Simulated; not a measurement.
# O6Si2Sc2, a composed functional: a self-consistent calculation at fixed positions

Program: an electronic-structure code (development build), plane waves with its own PAW datasets. The cell is a known structure type with other elements put in, then strained and with its atoms displaced. It was generated, and needn't be a real material.

## Input

Lengths are in Å, energies in eV and positions fractional. Keys for the starting density, mixing and convergence are left out.

```yaml
crystal:
  lattice:
    - [5.045231, -0.043886, -0.037011]
    - [-2.560622, 4.359123, 0.023131]
    - [-2.574941, 1.473392, 5.527387]
  atoms:
    - { symbol: O, position: [0.946502, 0.727333, 0.752861] }
    - { symbol: O, position: [0.24669, 0.459671, 0.746883] }
    - { symbol: O, position: [0.534918, 0.035705, 0.753417] }
    - { symbol: O, position: [0.036993, 0.256645, 0.245096] }
    - { symbol: O, position: [0.75585, 0.536001, 0.260886] }
    - { symbol: O, position: [0.454705, 0.960702, 0.248541] }
    - { symbol: Si, position: [0.242523, 0.753992, 0.742749] }
    - { symbol: Si, position: [0.749911, 0.246736, 0.256052] }
    - { symbol: Sc, position: [0.994332, 0.003382, 0.993412] }
    - { symbol: Sc, position: [0.493037, 0.510936, 0.496656] }
kpoints:
  mp_grid: { grid: [4, 4, 3], shift: [0.0, 0.5, 0.5] }
magnetization:
  spin_polarized: false
scf:
  occupations: { method: fermi_dirac, width: 0.0753 }
  lower_state_search: "off"
hamiltonian:
  pseudopotentials: { kind: paw }
  xc: { exchange: slater, correlation: lda }
basis:
  ecutwfc: 420
```

## Result

- Free energy: -8733.9738 eV per cell, -873.3974 eV per atom (its zero depends on the PAW datasets)
- Energy extrapolated to zero smearing: -8733.8729 eV per cell
- Valence electrons: 66
- k-points at the start of the run: 24
- Spin: not polarised

Electrons near each atom are the smooth valence density's integral over a sphere (radii in Å: O 0.95, Si 1.40, Sc 1.40). The spheres may overlap, only waves up to 11 Å⁻¹ are summed, and the values aren't ionic charges.

| Atom | Electrons |
|---|---|
| O 1 | 5.93 |
| O 2 | 5.90 |
| O 3 | 5.95 |
| O 4 | 5.93 |
| O 5 | 5.91 |
| O 6 | 5.94 |
| Si 7 | 8.82 |
| Si 8 | 8.90 |
| Sc 9 | 9.62 |
| Sc 10 | 9.67 |

Long-wave Fourier components of the smooth valence density, as its integral over the cell times exp(-iG·r), in electrons:

| h k l | d, Å | Re | Im |
|---|---|---|---|
| 0 0 1 | 5.507 | -0.28 | 0.19 |
| 1 -1 -1 | 4.261 | -0.07 | -0.53 |
| 0 1 0 | 4.193 | -0.85 | 0.30 |
| 1 0 0 | 4.175 | 0.30 | 0.13 |
| 1 -1 0 | 3.857 | 5.57 | 0.92 |
| 1 0 -1 | 3.852 | 7.01 | 0.14 |
| 0 1 1 | 3.843 | 6.94 | -0.81 |
| 1 -1 -2 | 3.030 | 19.0 | 0.58 |
| 0 1 -1 | 2.988 | 19.8 | -0.69 |
| 1 0 1 | 2.971 | 18.8 | 0.45 |
| 0 0 2 | 2.753 | -15.5 | 1.14 |
| 1 0 -2 | 2.641 | 0.82 | -0.20 |
| 0 1 2 | 2.631 | 0.28 | 0.26 |
| 1 -1 1 | 2.624 | -0.12 | 0.24 |

This state isn't known to be the ground state.
